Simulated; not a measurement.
# Rh12Ge12, PBE +U: a self-consistent calculation at fixed positions

Program: an electronic-structure code (development build), plane waves with its own PAW datasets. The cell is a slab in vacuum. It was generated, and needn't be a real material.

## Input

Lengths are in Å, energies in eV and positions fractional. Keys for the starting density, mixing and convergence are left out.

```yaml
crystal:
  lattice:
    - [7.433271, 0.0, 0.0]
    - [0.006294, -5.868539, 0.0]
    - [0.0, 0.0, 25.30648373]
  atoms:
    - { symbol: Rh, position: [0.825642, 0.017411, 0.3358823] }
    - { symbol: Rh, position: [0.016416, 0.020649, 0.45470737] }
    - { symbol: Rh, position: [0.22991, 0.013866, 0.58143953] }
    - { symbol: Rh, position: [0.276654, 0.974949, 0.35259031] }
    - { symbol: Rh, position: [0.461996, 0.969869, 0.47310928] }
    - { symbol: Rh, position: [0.661874, 0.011965, 0.59056963] }
    - { symbol: Rh, position: [0.342579, 0.490325, 0.34256056] }
    - { symbol: Rh, position: [0.533937, 0.510678, 0.45273078] }
    - { symbol: Rh, position: [0.708349, 0.526834, 0.57495094] }
    - { symbol: Rh, position: [0.75381, 0.490218, 0.35344707] }
    - { symbol: Rh, position: [0.972198, 0.497548, 0.47148078] }
    - { symbol: Rh, position: [0.140703, 0.507516, 0.59087702] }
    - { symbol: Ge, position: [0.552996, 0.222943, 0.38093331] }
    - { symbol: Ge, position: [0.740179, 0.190612, 0.50698383] }
    - { symbol: Ge, position: [0.930201, 0.220147, 0.62535836] }
    - { symbol: Ge, position: [0.717396, 0.798691, 0.43478523] }
    - { symbol: Ge, position: [0.900303, 0.830002, 0.54961933] }
    - { symbol: Ge, position: [0.136019, 0.864489, 0.66278495] }
    - { symbol: Ge, position: [0.020321, 0.309429, 0.38369545] }
    - { symbol: Ge, position: [0.252398, 0.326028, 0.50285915] }
    - { symbol: Ge, position: [0.396065, 0.328891, 0.62712857] }
    - { symbol: Ge, position: [0.228978, 0.658573, 0.43130803] }
    - { symbol: Ge, position: [0.459436, 0.691718, 0.5457628] }
    - { symbol: Ge, position: [0.627823, 0.711963, 0.6641177] }
kpoints:
  mp_grid: { grid: [3, 3, 1], shift: [0.5, 0.5, 0.0] }
magnetization:
  spin_polarized: false
scf:
  occupations: { method: gaussian, width: 0.027 }
  lower_state_search: "off"
hamiltonian:
  pseudopotentials: { kind: paw }
  xc: pbe
  hubbard:
    projectors: all-electron-ortho-atomic
    sites: [{ species: Rh, l: d, u: 3.27, j: 0.98 }]
efield:
  axis: 3
  dipole_correction: true
  amplitude: 0.084
basis:
  ecutwfc: 420
```

## Result

- Free energy: -128354.3007 eV per cell, -5348.0959 eV per atom (its zero depends on the PAW datasets)
- Energy extrapolated to zero smearing: -128354.2989 eV per cell
- Valence electrons: 372
- k-points at the start of the run: 5
- Spin: not polarised

Electrons near each atom are the smooth valence density's integral over a sphere (radii in Å: Rh 1.40, Ge 1.40). The spheres may overlap, only waves up to 11 Å⁻¹ are summed, and the values aren't ionic charges.

| Atom | Electrons |
|---|---|
| Rh 1 | 16.01 |
| Rh 2 | 16.23 |
| Rh 3 | 16.32 |
| Rh 4 | 15.94 |
| Rh 5 | 16.38 |
| Rh 6 | 16.49 |
| Rh 7 | 16.09 |
| Rh 8 | 16.56 |
| Rh 9 | 16.56 |
| Rh 10 | 16.27 |
| Rh 11 | 16.42 |
| Rh 12 | 16.33 |
| Ge 13 | 13.20 |
| Ge 14 | 13.04 |
| Ge 15 | 12.84 |
| Ge 16 | 13.21 |
| Ge 17 | 13.12 |
| Ge 18 | 12.68 |
| Ge 19 | 13.04 |
| Ge 20 | 12.99 |
| Ge 21 | 12.82 |
| Ge 22 | 13.11 |
| Ge 23 | 13.25 |
| Ge 24 | 12.56 |

Eigenvalues of the Hubbard occupation matrices (for one spin):

- Rh 1 4d: 0.80 0.82 0.84 0.91 0.94
- Rh 2 4d: 0.79 0.80 0.82 0.90 0.93
- Rh 3 4d: 0.79 0.81 0.83 0.89 0.91
- Rh 4 4d: 0.76 0.80 0.86 0.92 0.94
- Rh 5 4d: 0.79 0.79 0.83 0.91 0.92
- Rh 6 4d: 0.79 0.81 0.81 0.91 0.92
- Rh 7 4d: 0.81 0.81 0.84 0.90 0.93
- Rh 8 4d: 0.80 0.81 0.82 0.90 0.91
- Rh 9 4d: 0.78 0.81 0.83 0.91 0.92
- Rh 10 4d: 0.79 0.82 0.85 0.91 0.93
- Rh 11 4d: 0.79 0.80 0.81 0.91 0.93
- Rh 12 4d: 0.79 0.81 0.82 0.91 0.92

Long-wave Fourier components of the smooth valence density, as its integral over the cell times exp(-iG·r), in electrons:

| h k l | d, Å | Re | Im |
|---|---|---|---|
| 0 0 1 | 25.306 | -296 | -14.4 |
| 0 0 2 | 12.653 | 125 | 12.5 |
| 0 0 3 | 8.435 | 25.2 | 4.57 |
| 1 0 0 | 7.433 | -5.98 | 6.47 |
| 1 0 1 | 7.132 | 8.16 | -2.72 |
| 1 0 -1 | 7.132 | 1.30 | -8.73 |
| 1 0 2 | 6.409 | -4.82 | 0.66 |
| 1 0 -2 | 6.409 | 0.67 | 8.24 |
| 0 0 4 | 6.327 | -74.0 | -18.8 |
| 0 1 0 | 5.869 | -3.87 | -2.20 |
| 0 1 1 | 5.717 | -10.7 | 7.83 |
| 0 1 -1 | 5.717 | 20.9 | -4.52 |
| 1 0 3 | 5.577 | -1.78 | -2.75 |
| 1 0 -3 | 5.577 | 2.49 | -5.47 |

This state isn't known to be the ground state.
